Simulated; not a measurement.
# Os2Ge4, r2SCAN: a self-consistent calculation at fixed positions

Program: an electronic-structure code (development build), plane waves with its own PAW datasets. The cell is a known structure type with other elements put in, then strained and with its atoms displaced. It was generated, and needn't be a real material.

## Input

Lengths are in Å, energies in eV and positions fractional. Keys for the starting density, mixing and convergence are left out.

```yaml
crystal:
  lattice:
    - [5.156798, 0.077355, -0.037097]
    - [0.089502, 5.663422, -0.056638]
    - [-0.021223, -0.028004, 2.892911]
  atoms:
    - { symbol: Os, position: [0.981101, 0.980593, 0.02685] }
    - { symbol: Os, position: [0.504818, 0.505, 0.454361] }
    - { symbol: Ge, position: [0.171394, 0.403966, 0.075227] }
    - { symbol: Ge, position: [0.818119, 0.612968, 0.02811] }
    - { symbol: Ge, position: [0.698888, 0.130908, 0.470415] }
    - { symbol: Ge, position: [0.368665, 0.929412, 0.57228] }
kpoints:
  mp_grid: { grid: [4, 3, 6], shift: [0.5, 0.0, 0.0] }
magnetization:
  spin_polarized: false
scf:
  occupations: { method: fermi_dirac, width: 0.011 }
  lower_state_search: "off"
hamiltonian:
  pseudopotentials: { kind: paw }
  xc: r2scan
basis:
  ecutwfc: 500
```

## Result

- Free energy: -39999.7820 eV per cell, -6666.6303 eV per atom (its zero depends on the PAW datasets)
- Energy extrapolated to zero smearing: -39999.7810 eV per cell
- Valence electrons: 88
- k-points at the start of the run: 36
- Spin: not polarised

Electrons near each atom are the smooth valence density's integral over a sphere (radii in Å: Os 1.40, Ge 1.40). The spheres may overlap, only waves up to 11 Å⁻¹ are summed, and the values aren't ionic charges.

| Atom | Electrons |
|---|---|
| Os 1 | 15.70 |
| Os 2 | 15.86 |
| Ge 3 | 13.88 |
| Ge 4 | 14.28 |
| Ge 5 | 14.45 |
| Ge 6 | 13.61 |

Long-wave Fourier components of the smooth valence density, as its integral over the cell times exp(-iG·r), in electrons:

| h k l | d, Å | Re | Im |
|---|---|---|---|
| 0 1 0 | 5.661 | -0.09 | -0.64 |
| 1 0 0 | 5.154 | -1.35 | 4.97 |
| 1 1 0 | 3.871 | 4.64 | 1.60 |
| 1 -1 0 | 3.755 | 6.53 | 0.81 |
| 0 0 1 | 2.892 | 0.14 | -7.67 |
| 0 2 0 | 2.830 | 27.0 | -1.12 |
| 0 1 -1 | 2.596 | -7.26 | -2.97 |
| 2 0 0 | 2.577 | -3.29 | 4.17 |
| 0 1 1 | 2.556 | -15.1 | 12.6 |
| 1 0 -1 | 2.538 | 27.5 | 2.97 |
| 1 2 0 | 2.514 | 26.1 | -4.39 |
| 1 0 1 | 2.507 | 32.1 | -4.41 |
| 1 -2 0 | 2.450 | -29.1 | -5.62 |
| 2 1 0 | 2.373 | -12.9 | 11.7 |

This state isn't known to be the ground state.
